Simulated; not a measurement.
# LiAlO2, r2SCANh: a self-consistent calculation at fixed positions

Program: an electronic-structure code (development build), plane waves with its own PAW datasets. The cell is strained, with displaced atoms. It was generated, and needn't be a real material.

## Input

Lengths are in Å, energies in eV and positions fractional. Keys for the starting density, mixing and convergence are left out.

```yaml
crystal:
  lattice:
    - [1.354871, 2.428723, 0.033972]
    - [-1.41154, 2.461441, 0.068008]
    - [-0.038705, -1.530418, 4.828531]
  atoms:
    - { symbol: Li, position: [0.9948, 0.013519, 0.998027] }
    - { symbol: Al, position: [0.516422, 0.502628, 0.50068] }
    - { symbol: O, position: [0.256323, 0.23963, 0.721065] }
    - { symbol: O, position: [0.775009, 0.769991, 0.293905] }
kpoints:
  mp_grid: { grid: [5, 5, 2], shift: [0, 0, 0] }
magnetization:
  spin_polarized: false
scf:
  occupations: { method: fermi_dirac }
hamiltonian:
  pseudopotentials: { kind: paw }
  xc: r2scanh
basis:
  ecutwfc: 500
```

## Result

The hybrid ran on the mesh above. Its free energy and density were then corrected to a 8×7×4 mesh, by adding the change that an r2SCAN run showed between the two meshes.

- Free energy: -1888.9528 eV per cell, -472.2382 eV per atom (its zero depends on the PAW datasets)
- Valence electrons: 18
- k-points at the start of the run: 26
- Spin: not polarised

Electrons near each atom are the smooth valence density's integral over a sphere (radii in Å: Li 1.40, Al 1.40, O 0.95). The spheres may overlap, only waves up to 11 Å⁻¹ are summed, and the values aren't ionic charges.

| Atom | Electrons |
|---|---|
| Li 1 | 3.34 |
| Al 2 | 3.89 |
| O 3 | 5.89 |
| O 4 | 5.91 |

Long-wave Fourier components of the smooth valence density, as the integral over the cell of the density times exp(-iG·r), in electrons:

| h k l | d, Å | Re | Im |
|---|---|---|---|
| 0 0 1 | 4.858 | -1.62 | 0.17 |
| 0 0 2 | 2.429 | -5.14 | 0.70 |
| 0 1 0 | 2.413 | 2.31 | -0.16 |
| 1 1 -1 | 2.393 | 2.15 | -0.15 |
| 1 0 0 | 2.352 | 2.03 | 0.02 |
| 1 1 0 | 2.345 | -5.69 | 0.86 |
| 0 1 -1 | 2.278 | -5.57 | -0.28 |
| 1 0 -1 | 2.266 | -5.48 | 0.40 |
| 0 1 1 | 2.061 | 7.57 | -0.58 |
| 1 0 1 | 1.994 | 7.24 | -0.78 |
| 1 1 -2 | 1.992 | 7.25 | -0.31 |
| 1 1 1 | 1.911 | 3.72 | -0.45 |
| 1 0 -2 | 1.845 | 3.70 | -0.01 |
| 0 1 -2 | 1.830 | 3.48 | -0.04 |

This state isn't known to be the ground state.
